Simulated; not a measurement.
# Pt3Sn, r2SCAN: a self-consistent calculation at fixed positions

Program: an electronic-structure code (development build), plane waves with its own PAW datasets. The cell is a known structure type with other elements put in, at an estimated volume. It was generated, and needn't be a real material.

## Input

Lengths are in Å, energies in eV and positions fractional. Keys for the starting density, mixing and convergence are left out.

```yaml
crystal:
  lattice:
    - [4.041386, 0.0, 0.0]
    - [0.0, 4.041386, 0.0]
    - [0.0, 0.0, 4.041386]
  atoms:
    - { symbol: Pt, position: [0.5, 0.5, 0.0] }
    - { symbol: Pt, position: [0.0, 0.5, 0.5] }
    - { symbol: Pt, position: [0.5, 0.0, 0.5] }
    - { symbol: Sn, position: [0.0, 0.0, 0.0] }
kpoints:
  mp_grid: { grid: [5, 5, 5], shift: [0.5, 0.5, 0.5] }
magnetization:
  spin_polarized: false
scf:
  occupations: { method: fermi_dirac }
  lower_state_search: "off"
hamiltonian:
  pseudopotentials: { kind: paw }
  xc: r2scan
basis:
  ecutwfc: 500
```

## Result

- Free energy: -43650.5830 eV per cell, -10912.6457 eV per atom (its zero depends on the PAW datasets)
- Energy extrapolated to zero smearing: -43650.5639 eV per cell
- Valence electrons: 68
- k-points at the start of the run: 10
- Spin: not polarised

Electrons near each atom are the smooth valence density's integral over a sphere (radii in Å: Pt 1.40, Sn 1.40). The spheres may overlap, only waves up to 11 Å⁻¹ are summed, and the values aren't ionic charges.

| Atom | Electrons |
|---|---|
| Pt 1 | 17.06 |
| Pt 2 | 17.06 |
| Pt 3 | 17.06 |
| Sn 4 | 12.31 |

Long-wave Fourier components of the smooth valence density, as its integral over the cell times exp(-iG·r), in electrons:

| h k l | d, Å | Re | Im |
|---|---|---|---|
| 0 0 1 | 4.041 | -3.51 | 0.00 |
| 0 1 0 | 4.041 | -3.51 | 0.00 |
| 1 0 0 | 4.041 | -3.51 | 0.00 |
| 0 1 1 | 2.858 | -2.63 | 0.00 |
| 0 1 -1 | 2.858 | -2.63 | 0.00 |
| 1 0 1 | 2.858 | -2.63 | 0.00 |
| 1 0 -1 | 2.858 | -2.63 | 0.00 |
| 1 1 0 | 2.858 | -2.63 | 0.00 |
| 1 -1 0 | 2.858 | -2.63 | 0.00 |
| 1 1 1 | 2.333 | 30.7 | 0.00 |
| 1 1 -1 | 2.333 | 30.7 | 0.00 |
| 1 -1 1 | 2.333 | 30.7 | 0.00 |
| 1 -1 -1 | 2.333 | 30.7 | 0.00 |
| 0 0 2 | 2.021 | 24.8 | 0.00 |

This state isn't known to be the ground state.
